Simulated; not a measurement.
# Rh5Y, PBE: a self-consistent calculation at fixed positions

Program: an electronic-structure code (development build), plane waves with its own PAW datasets. The cell is a known structure type with other elements put in, at an estimated volume. It was generated, and needn't be a real material.

## Input

Lengths are in Å, energies in eV and positions fractional. Keys for the starting density, mixing and convergence are left out.

```yaml
crystal:
  lattice:
    - [2.54494433, 4.40796827, 0.0]
    - [-2.54494433, 4.40796827, 0.0]
    - [0.0, 0.0, 4.24331495]
  atoms:
    - { symbol: Rh, position: [0.5, 0.5, 0.5], spin: 1, spin_axis: [0.0, 0.0, 1.0] }
    - { symbol: Rh, position: [0.5, 0.0, 0.5], spin: -1, spin_axis: [0.0, 0.0, 1.0] }
    - { symbol: Rh, position: [0.0, 0.5, 0.5], spin: 1, spin_axis: [0.0, 0.0, 1.0] }
    - { symbol: "Y", position: [0.0, 0.0, 0.0] }
    - { symbol: Rh, position: [0.3333, 0.3334, 0.0], spin: -1, spin_axis: [0.0, 0.0, 1.0] }
    - { symbol: Rh, position: [0.6666, 0.6667, 0.0], spin: 1, spin_axis: [0.0, 0.0, 1.0] }
kpoints:
  mp_grid: { grid: [4, 4, 4], shift: [0.0, 0.0, 0.5] }
magnetization:
  noncollinear: true
  spin_orbit: false
scf:
  occupations: { method: methfessel_paxton, width: 0.0583 }
hamiltonian:
  pseudopotentials: { kind: paw }
  xc: pbe
basis:
  ecutwfc: 420
```

## Result

- Free energy: -35864.5266 eV per cell, -5977.4211 eV per atom (its zero depends on the PAW datasets)
- Energy extrapolated to zero smearing: -35864.5275 eV per cell
- Valence electrons: 96
- k-points at the start of the run: 20
- Spin: spinor wavefunctions, with every site's spin moment under 0.01 μB

Electrons near each atom are the smooth valence density's integral over a sphere (radii in Å: Rh 1.40, Y 1.40). The spheres may overlap, only waves up to 11 Å⁻¹ are summed, and the values aren't ionic charges.

| Atom | Electrons |
|---|---|
| Rh 1 | 16.60 |
| Rh 2 | 16.60 |
| Rh 3 | 16.60 |
| Y 4 | 8.90 |
| Rh 5 | 16.56 |
| Rh 6 | 16.56 |

Long-wave Fourier components of the smooth valence density, as its integral over the cell times exp(-iG·r), in electrons:

| h k l | d, Å | Re | Im |
|---|---|---|---|
| 0 1 0 | 4.408 | -19.7 | 0.00 |
| 1 0 0 | 4.408 | -19.7 | 0.00 |
| 1 1 0 | 4.408 | -19.6 | 0.00 |
| 0 0 1 | 4.243 | -5.95 | 0.00 |
| 0 1 1 | 3.057 | 5.27 | 0.00 |
| 0 1 -1 | 3.057 | 5.27 | 0.00 |
| 1 0 1 | 3.057 | 5.27 | 0.00 |
| 1 0 -1 | 3.057 | 5.27 | 0.00 |
| 1 1 1 | 3.057 | 5.28 | 0.00 |
| 1 1 -1 | 3.057 | 5.28 | 0.00 |
| 1 -1 0 | 2.545 | 13.2 | 0.01 |
| 1 2 0 | 2.545 | 13.2 | -0.01 |
| 2 1 0 | 2.545 | 13.2 | 0.01 |
| 0 2 0 | 2.204 | 18.6 | 0.00 |

This state isn't known to be the ground state.
